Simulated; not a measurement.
# W2YIO8, PBE +U: a self-consistent calculation at fixed positions

Program: an electronic-structure code (development build), plane waves with its own PAW datasets. The cell is a known structure type with other elements put in, then strained and with its atoms displaced. It was generated, and needn't be a real material.

## Input

Lengths are in Å, energies in eV and positions fractional. Keys for the starting density, mixing and convergence are left out.

```yaml
crystal:
  lattice:
    - [6.171491, -0.073177, -0.055913]
    - [-2.397729, 5.913304, 0.019132]
    - [-0.274876, -2.256498, 4.715707]
  atoms:
    - { symbol: W, position: [0.046045, 0.634564, 0.425656], spin: 1.0 }
    - { symbol: W, position: [0.351455, 0.546487, 0.830788], spin: -1.0 }
    - { symbol: "Y", position: [0.753302, 0.074052, 0.707802] }
    - { symbol: I, position: [0.206011, 0.127449, 0.219597] }
    - { symbol: O, position: [0.918921, 0.842468, 0.547806] }
    - { symbol: O, position: [0.824206, 0.365568, 0.090982] }
    - { symbol: O, position: [0.437092, 0.812069, 0.695118] }
    - { symbol: O, position: [0.246564, 0.382492, 0.076416] }
    - { symbol: O, position: [0.991539, 0.365244, 0.572575] }
    - { symbol: O, position: [0.228045, 0.816867, 0.186393] }
    - { symbol: O, position: [0.44037, 0.315651, 0.623163] }
    - { symbol: O, position: [0.680628, 0.841835, 0.090048] }
kpoints:
  mp_grid: { grid: [3, 4, 4], shift: [0.5, 0.0, 0.0] }
magnetization:
  spin_polarized: true
scf:
  occupations: { method: fermi_dirac, width: 0.0533 }
hamiltonian:
  pseudopotentials: { kind: paw }
  xc: pbe
  hubbard:
    sites: [{ species: W, l: d, u_eff: 3.88 }]
    projectors: all-electron-ortho-atomic
basis:
  ecutwfc: 420
```

## Result

- Free energy: -36660.0069 eV per cell, -3055.0006 eV per atom (its zero depends on the PAW datasets)
- Energy extrapolated to zero smearing: -36660.0031 eV per cell
- Valence electrons: 104
- k-points at the start of the run: 26
- Spin: collinear
- Total spin moment of the cell: about 0.0 μB

Electrons near each atom are the smooth valence density's integral over a sphere (radii in Å: W 1.40, Y 1.40, I 1.40, O 0.95). The spheres may overlap, only waves up to 11 Å⁻¹ are summed, and the values aren't ionic charges. The spin moments are the program's own, from other spheres that don't overlap.

| Atom | Electrons | Spin moment, μB |
|---|---|---|
| W 1 | 13.05 | 0.30 |
| W 2 | 13.06 | -0.29 |
| Y 3 | 9.32 | 0.00 |
| I 4 | 15.36 | -0.04 |
| O 5 | 5.88 | -0.04 |
| O 6 | 5.77 | 0.04 |
| O 7 | 5.79 | 0.00 |
| O 8 | 5.78 | 0.03 |
| O 9 | 5.72 | 0.01 |
| O 10 | 5.71 | -0.02 |
| O 11 | 5.80 | -0.01 |
| O 12 | 5.52 | 0.06 |

Long-wave Fourier components of the smooth valence density, as its integral over the cell times exp(-iG·r), in electrons:

| h k l | d, Å | Re | Im |
|---|---|---|---|
| 1 0 0 | 5.532 | 9.11 | -19.1 |
| 0 1 0 | 5.305 | -3.76 | 0.01 |
| 1 -1 0 | 5.118 | 0.63 | 11.1 |
| 0 0 1 | 4.712 | -3.04 | -1.86 |
| 0 1 -1 | 4.665 | 2.13 | 2.04 |
| 1 0 -1 | 4.095 | -1.02 | 12.5 |
| 1 -1 1 | 3.873 | -13.9 | 6.23 |
| 1 1 -1 | 3.322 | 18.0 | -23.5 |
| 1 0 1 | 3.231 | -22.2 | -18.3 |
| 1 1 0 | 3.190 | -3.81 | 6.48 |
| 1 -1 -1 | 3.166 | 25.1 | 13.2 |
| 2 -1 0 | 3.069 | -13.8 | -20.2 |
| 1 -2 1 | 3.034 | 8.01 | -18.5 |
| 1 -2 0 | 2.952 | 9.71 | 5.00 |

This state isn't known to be the ground state.
